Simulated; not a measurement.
# Ba2FeMoO6, a composed functional: a self-consistent calculation at fixed positions

Program: an electronic-structure code (development build), plane waves with its own PAW datasets. The cell is strained, with displaced atoms. It was generated, and needn't be a real material.

## Input

Lengths are in Å, energies in eV and positions fractional. Keys for the starting density, mixing and convergence are left out.

```yaml
crystal:
  lattice:
    - [-0.000799, 3.975891, 3.968481]
    - [4.027566, -0.035843, 4.003525]
    - [4.009193, 3.992561, -0.01747]
  atoms:
    - { symbol: Ba, position: [0.252101, 0.250602, 0.246934] }
    - { symbol: Ba, position: [0.75931, 0.740581, 0.754817] }
    - { symbol: Fe, position: [0.504049, 0.496874, 0.497672] }
    - { symbol: Mo, position: [0.997511, 0.004361, 0.998433] }
    - { symbol: O, position: [0.760177, 0.24233, 0.246918] }
    - { symbol: O, position: [0.247579, 0.752497, 0.245637] }
    - { symbol: O, position: [0.239243, 0.761519, 0.760354] }
    - { symbol: O, position: [0.746872, 0.258394, 0.757284] }
    - { symbol: O, position: [0.247478, 0.245156, 0.749682] }
    - { symbol: O, position: [0.765995, 0.749845, 0.242815] }
kpoints:
  mp_grid: { grid: [4, 4, 4], shift: [0.5, 0.5, 0.5] }
magnetization:
  spin_polarized: false
scf:
  occupations: { method: fermi_dirac }
  lower_state_search: "off"
hamiltonian:
  pseudopotentials: { kind: paw }
  xc:
    exchange: { pbe: { weight: 1.0, kappa: 0.695, mu: 0.2336 } }
    correlation: pbesol
basis:
  ecutwfc: 420
```

## Result

- Free energy: -24824.0538 eV per cell, -2482.4054 eV per atom (its zero depends on the PAW datasets)
- Energy extrapolated to zero smearing: -24824.0304 eV per cell
- Valence electrons: 86
- k-points at the start of the run: 32
- Spin: not polarised

Electrons near each atom are the smooth valence density's integral over a sphere (radii in Å: Ba 1.40, Fe 1.40, Mo 1.40, O 0.95). The spheres may overlap, only waves up to 11 Å⁻¹ are summed, and the values aren't ionic charges.

| Atom | Electrons |
|---|---|
| Ba 1 | 7.43 |
| Ba 2 | 7.43 |
| Fe 3 | 15.94 |
| Mo 4 | 13.48 |
| O 5 | 5.71 |
| O 6 | 5.69 |
| O 7 | 5.70 |
| O 8 | 5.71 |
| O 9 | 5.70 |
| O 10 | 5.71 |

Long-wave Fourier components of the smooth valence density, as its integral over the cell times exp(-iG·r), in electrons:

| h k l | d, Å | Re | Im |
|---|---|---|---|
| 0 1 0 | 4.659 | -2.95 | -0.55 |
| 0 0 1 | 4.631 | -1.80 | -0.11 |
| 1 0 0 | 4.605 | -1.61 | 0.45 |
| 1 1 1 | 4.604 | -1.87 | -0.18 |
| 0 1 1 | 4.019 | 22.2 | 0.36 |
| 1 0 1 | 4.002 | 22.2 | 0.04 |
| 1 1 0 | 3.994 | 22.2 | -0.10 |
| 0 1 -1 | 2.846 | 15.6 | 0.38 |
| 1 -1 0 | 2.842 | 15.6 | -1.66 |
| 1 2 1 | 2.839 | 15.6 | -0.04 |
| 1 1 2 | 2.829 | 15.5 | 1.17 |
| 1 0 -1 | 2.827 | 15.6 | 0.00 |
| 2 1 1 | 2.809 | 15.4 | -0.19 |
| 0 2 1 | 2.430 | -5.64 | -0.69 |

This state isn't known to be the ground state.
